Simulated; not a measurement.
# H2Al2Sr, a composed functional: a self-consistent calculation at fixed positions

Program: an electronic-structure code (development build), plane waves with its own PAW datasets. The cell is strained, with displaced atoms. It was generated, and needn't be a real material.

## Input

Lengths are in Å, energies in eV and positions fractional. Keys for the starting density, mixing and convergence are left out.

```yaml
crystal:
  lattice:
    - [2.077401, 3.852054, 0.006203]
    - [-2.279804, 3.968911, 0.033735]
    - [-0.028726, 0.024057, 4.692563]
  atoms:
    - { symbol: H, position: [0.319014, 0.334338, 0.121792] }
    - { symbol: H, position: [0.697504, 0.637527, 0.914831] }
    - { symbol: Al, position: [0.33556, 0.331287, 0.430963] }
    - { symbol: Al, position: [0.677165, 0.637541, 0.556667] }
    - { symbol: Sr, position: [0.994806, 0.003132, 0.006762] }
kpoints:
  mp_grid: { grid: [5, 5, 4], shift: [0.0, 0.5, 0.0] }
magnetization:
  spin_polarized: false
scf:
  occupations: { method: fermi_dirac }
  lower_state_search: "off"
hamiltonian:
  pseudopotentials: { kind: paw }
  xc: { exchange: b88, correlation: lda }
basis:
  ecutwfc: 420
```

## Result

- Free energy: -4741.0581 eV per cell, -948.2116 eV per atom (its zero depends on the PAW datasets)
- Energy extrapolated to zero smearing: -4741.0541 eV per cell
- Valence electrons: 18
- k-points at the start of the run: 51
- Spin: not polarised

Electrons near each atom are the smooth valence density's integral over a sphere (radii in Å: H 0.66, Al 1.40, Sr 1.40). The spheres may overlap, only waves up to 11 Å⁻¹ are summed, and the values aren't ionic charges.

| Atom | Electrons |
|---|---|
| H 1 | 0.79 |
| H 2 | 0.72 |
| Al 3 | 2.52 |
| Al 4 | 2.30 |
| Sr 5 | 8.05 |

Long-wave Fourier components of the smooth valence density, as its integral over the cell times exp(-iG·r), in electrons:

| h k l | d, Å | Re | Im |
|---|---|---|---|
| 0 0 1 | 4.692 | 5.17 | -0.58 |
| 1 1 0 | 3.906 | 3.99 | -0.01 |
| 0 1 0 | 3.890 | 3.64 | -0.36 |
| 1 0 0 | 3.720 | 4.12 | 0.26 |
| 0 1 1 | 3.018 | 3.43 | -0.21 |
| 1 1 1 | 3.017 | 5.67 | -0.06 |
| 1 1 -1 | 2.988 | 3.25 | 0.03 |
| 0 1 -1 | 2.972 | 5.52 | 0.17 |
| 1 0 -1 | 2.923 | 5.61 | 0.29 |
| 1 0 1 | 2.907 | 3.26 | 0.18 |
| 0 0 2 | 2.346 | 3.89 | -0.34 |
| 1 2 0 | 2.288 | 4.30 | 0.13 |
| 2 1 0 | 2.185 | 3.79 | 0.11 |
| 1 -1 0 | 2.176 | 3.78 | 0.01 |

This state isn't known to be the ground state.
